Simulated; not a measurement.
# LaBi2O4I, r2SCAN: a self-consistent calculation at fixed positions

Program: an electronic-structure code (development build), plane waves with its own PAW datasets. The cell is strained, with displaced atoms. It was generated, and needn't be a real material.

## Input

Lengths are in Å, energies in eV and positions fractional. Keys for the starting density, mixing and convergence are left out.

```yaml
crystal:
  lattice:
    - [4.081712, 0.007106, 4.6e-05]
    - [0.007106, 4.070493, -0.003025]
    - [0.000112, -0.0073, 9.807367]
  atoms:
    - { symbol: La, position: [0.982834, 0.000215, 0.991708] }
    - { symbol: Bi, position: [0.464938, 0.483236, 0.748507] }
    - { symbol: Bi, position: [0.488405, 0.476196, 0.282793] }
    - { symbol: O, position: [0.5112, 0.001407, 0.848088] }
    - { symbol: O, position: [0.025254, 0.477023, 0.848573] }
    - { symbol: O, position: [0.476592, 0.042677, 0.142141] }
    - { symbol: O, position: [0.010814, 0.539723, 0.152711] }
    - { symbol: I, position: [0.993538, 0.991155, 0.486542] }
kpoints:
  mp_grid: { grid: [5, 5, 2], shift: [0.5, 0.0, 0.0] }
magnetization:
  spin_polarized: false
scf:
  occupations: { method: gaussian, width: 0.0325 }
  lower_state_search: "off"
hamiltonian:
  pseudopotentials: { kind: paw }
  xc: r2scan
basis:
  ecutwfc: 500
```

## Result

- Free energy: -40894.1342 eV per cell, -5111.7668 eV per atom (its zero depends on the PAW datasets)
- Energy extrapolated to zero smearing: -40894.1342 eV per cell
- Valence electrons: 82
- k-points at the start of the run: 26
- Spin: not polarised

Electrons near each atom are the smooth valence density's integral over a sphere (radii in Å: La 1.40, Bi 1.40, O 0.95, I 1.40). The spheres may overlap, only waves up to 11 Å⁻¹ are summed, and the values aren't ionic charges.

| Atom | Electrons |
|---|---|
| La 1 | 8.20 |
| Bi 2 | 12.74 |
| Bi 3 | 12.52 |
| O 4 | 5.71 |
| O 5 | 5.75 |
| O 6 | 5.63 |
| O 7 | 5.61 |
| I 8 | 15.12 |

Long-wave Fourier components of the smooth valence density, as the integral over the cell of the density times exp(-iG·r), in electrons:

| h k l | d, Å | Re | Im |
|---|---|---|---|
| 0 0 1 | 9.807 | 4.71 | -0.45 |
| 0 0 2 | 4.904 | -7.58 | 7.04 |
| 1 0 0 | 4.082 | -1.18 | -3.33 |
| 0 1 0 | 4.071 | -1.21 | -2.75 |
| 1 0 1 | 3.768 | -3.64 | -1.71 |
| 1 0 -1 | 3.768 | -5.39 | 0.33 |
| 0 1 -1 | 3.761 | -4.25 | -0.29 |
| 0 1 1 | 3.757 | -3.66 | -1.67 |
| 0 0 3 | 3.269 | -18.9 | -4.37 |
| 1 0 2 | 3.137 | 29.1 | 2.76 |
| 1 0 -2 | 3.137 | 30.0 | 4.28 |
| 0 1 -2 | 3.134 | 29.8 | 3.53 |
| 0 1 2 | 3.130 | 31.6 | 1.63 |
| 1 1 0 | 2.887 | 10.4 | 7.71 |

This state isn't known to be the ground state.
